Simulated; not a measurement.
# I6Y2, PBE: a self-consistent calculation at fixed positions

Program: an electronic-structure code (development build), plane waves with its own PAW datasets. The cell is strained, with displaced atoms. It was generated, and needn't be a real material.

## Input

Lengths are in Å, energies in eV and positions fractional. Keys for the starting density, mixing and convergence are left out.

```yaml
crystal:
  lattice:
    - [7.630865, -0.007772, -0.01493]
    - [-3.822163, 6.603552, 0.032096]
    - [-3.831556, 2.230216, 7.126343]
  atoms:
    - { symbol: I, position: [0.092643, 0.603848, 0.266539] }
    - { symbol: I, position: [0.424861, 0.213782, 0.240449] }
    - { symbol: I, position: [0.74202, 0.924756, 0.257546] }
    - { symbol: I, position: [0.965892, 0.413456, 0.76452] }
    - { symbol: I, position: [0.610187, 0.76892, 0.789689] }
    - { symbol: I, position: [0.266529, 0.054307, 0.765294] }
    - { symbol: "Y", position: [0.149472, 0.811307, 0.481309] }
    - { symbol: "Y", position: [0.835938, 0.131211, 0.545198] }
kpoints:
  mp_grid: { grid: [3, 3, 3], shift: [0.5, 0.5, 0.5] }
magnetization:
  spin_polarized: false
scf:
  occupations: { method: fermi_dirac }
  lower_state_search: "off"
hamiltonian:
  pseudopotentials: { kind: paw }
  xc: pbe
basis:
  ecutwfc: 420
```

## Result

- Free energy: -52785.6301 eV per cell, -6598.2038 eV per atom (its zero depends on the PAW datasets)
- Energy extrapolated to zero smearing: -52785.6301 eV per cell
- Valence electrons: 124
- k-points at the start of the run: 14
- Spin: not polarised

Electrons near each atom are the smooth valence density's integral over a sphere (radii in Å: I 1.40, Y 1.40). The spheres may overlap, only waves up to 11 Å⁻¹ are summed, and the values aren't ionic charges.

| Atom | Electrons |
|---|---|
| I 1 | 15.17 |
| I 2 | 15.11 |
| I 3 | 15.11 |
| I 4 | 15.14 |
| I 5 | 15.14 |
| I 6 | 15.10 |
| Y 7 | 8.80 |
| Y 8 | 8.74 |

Long-wave Fourier components of the smooth valence density, as the integral over the cell of the density times exp(-iG·r), in electrons:

| h k l | d, Å | Re | Im |
|---|---|---|---|
| 0 0 1 | 7.111 | -12.7 | 1.02 |
| 1 -1 -1 | 6.328 | 17.1 | -2.15 |
| 1 0 0 | 6.306 | 9.58 | -1.81 |
| 0 1 0 | 6.292 | 17.1 | 5.09 |
| 0 1 1 | 5.631 | -4.89 | -2.05 |
| 1 0 -1 | 5.612 | -12.0 | -3.24 |
| 1 -1 0 | 5.602 | -14.0 | 1.74 |
| 1 -1 -2 | 4.165 | 2.62 | 0.79 |
| 1 0 1 | 4.149 | -10.9 | 4.15 |
| 0 1 -1 | 4.133 | -7.68 | -0.71 |
| 2 -1 -1 | 3.815 | -14.0 | 4.12 |
| 1 -2 -1 | 3.815 | -24.1 | -1.71 |
| 1 1 0 | 3.808 | -27.8 | 6.60 |
| 0 1 2 | 3.595 | -11.2 | -1.55 |

This state isn't known to be the ground state.
